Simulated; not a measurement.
# Y2Fe4, LDA +U with spin-orbit coupling: a self-consistent calculation at fixed positions

Program: an electronic-structure code (development build), plane waves with its own PAW datasets. The cell is a known structure type with other elements put in, at an estimated volume. It was generated, and needn't be a real material.

## Input

Lengths are in Å, energies in eV and positions fractional. Keys for the starting density, mixing and convergence are left out.

```yaml
crystal:
  lattice:
    - [0.0, 3.674722, 3.674722]
    - [3.674722, 0.0, 3.674722]
    - [3.674722, 3.674722, 0.0]
  atoms:
    - { symbol: "Y", position: [0.0, 0.0, 0.0] }
    - { symbol: "Y", position: [0.25, 0.25, 0.25] }
    - { symbol: Fe, position: [0.625, 0.625, 0.625] }
    - { symbol: Fe, position: [0.125, 0.625, 0.625] }
    - { symbol: Fe, position: [0.625, 0.625, 0.125] }
    - { symbol: Fe, position: [0.625, 0.125, 0.625] }
kpoints:
  mp_grid: { grid: [4, 4, 4], shift: [0.0, 0.0, 0.0] }
magnetization:
  noncollinear: true
  spin_orbit: true
scf:
  occupations: { method: cold, width: 0.0209 }
hamiltonian:
  pseudopotentials: { kind: paw_fr }
  xc: lda
  hubbard:
    projectors: all-electron-ortho-atomic
    sites: [{ species: Fe, l: d, u_eff: 5.51 }]
basis:
  ecutwfc: 420
```

## Result

- Free energy: -25153.5286 eV per cell, -4192.2548 eV per atom (its zero depends on the PAW datasets)
- Energy extrapolated to zero smearing: -25153.5284 eV per cell
- Valence electrons: 86
- k-points at the start of the run: 36 (the crystal's symmetry wasn't imposed)
- Spin: spinor wavefunctions, with every site's spin moment under 0.01 μB

Electrons near each atom are the smooth valence density's integral over a sphere (radii in Å: Y 1.40, Fe 1.40). The spheres may overlap, only waves up to 11 Å⁻¹ are summed, and the values aren't ionic charges.

| Atom | Electrons |
|---|---|
| Y 1 | 9.00 |
| Y 2 | 9.00 |
| Fe 3 | 15.74 |
| Fe 4 | 15.74 |
| Fe 5 | 15.74 |
| Fe 6 | 15.74 |

Eigenvalues of the Hubbard occupation matrices (spin and orbital together):

- Fe 3 3d: 0.06 0.06 0.78 0.78 0.86 0.86 0.89 0.89 0.90 0.90
- Fe 4 3d: 0.06 0.06 0.78 0.78 0.86 0.86 0.89 0.89 0.90 0.90
- Fe 5 3d: 0.06 0.06 0.79 0.79 0.85 0.85 0.89 0.89 0.91 0.91
- Fe 6 3d: 0.06 0.06 0.79 0.79 0.85 0.85 0.89 0.89 0.91 0.91

Long-wave Fourier components of the smooth valence density, as its integral over the cell times exp(-iG·r), in electrons:

| h k l | d, Å | Re | Im |
|---|---|---|---|
| 0 1 0 | 4.243 | -11.8 | 11.8 |
| 1 0 0 | 4.243 | -11.8 | 11.8 |
| 0 0 1 | 4.243 | -11.8 | 11.8 |
| 1 1 1 | 4.243 | -11.8 | -11.8 |
| 0 1 -1 | 2.598 | 8.67 | 0.00 |
| 1 0 -1 | 2.598 | 8.60 | 0.00 |
| 1 -1 0 | 2.598 | 8.68 | 0.00 |
| 1 2 1 | 2.598 | 8.60 | 0.00 |
| 2 1 1 | 2.598 | 8.65 | 0.00 |
| 1 1 2 | 2.598 | 8.68 | 0.00 |
| 0 2 1 | 2.216 | 16.6 | 16.6 |
| 1 1 -1 | 2.216 | 16.6 | -16.6 |
| 1 2 0 | 2.216 | 16.6 | 16.6 |
| 1 -1 1 | 2.216 | 16.5 | -16.5 |

A later search on this cell and these settings reached a lower state, so the state above isn't the ground state.
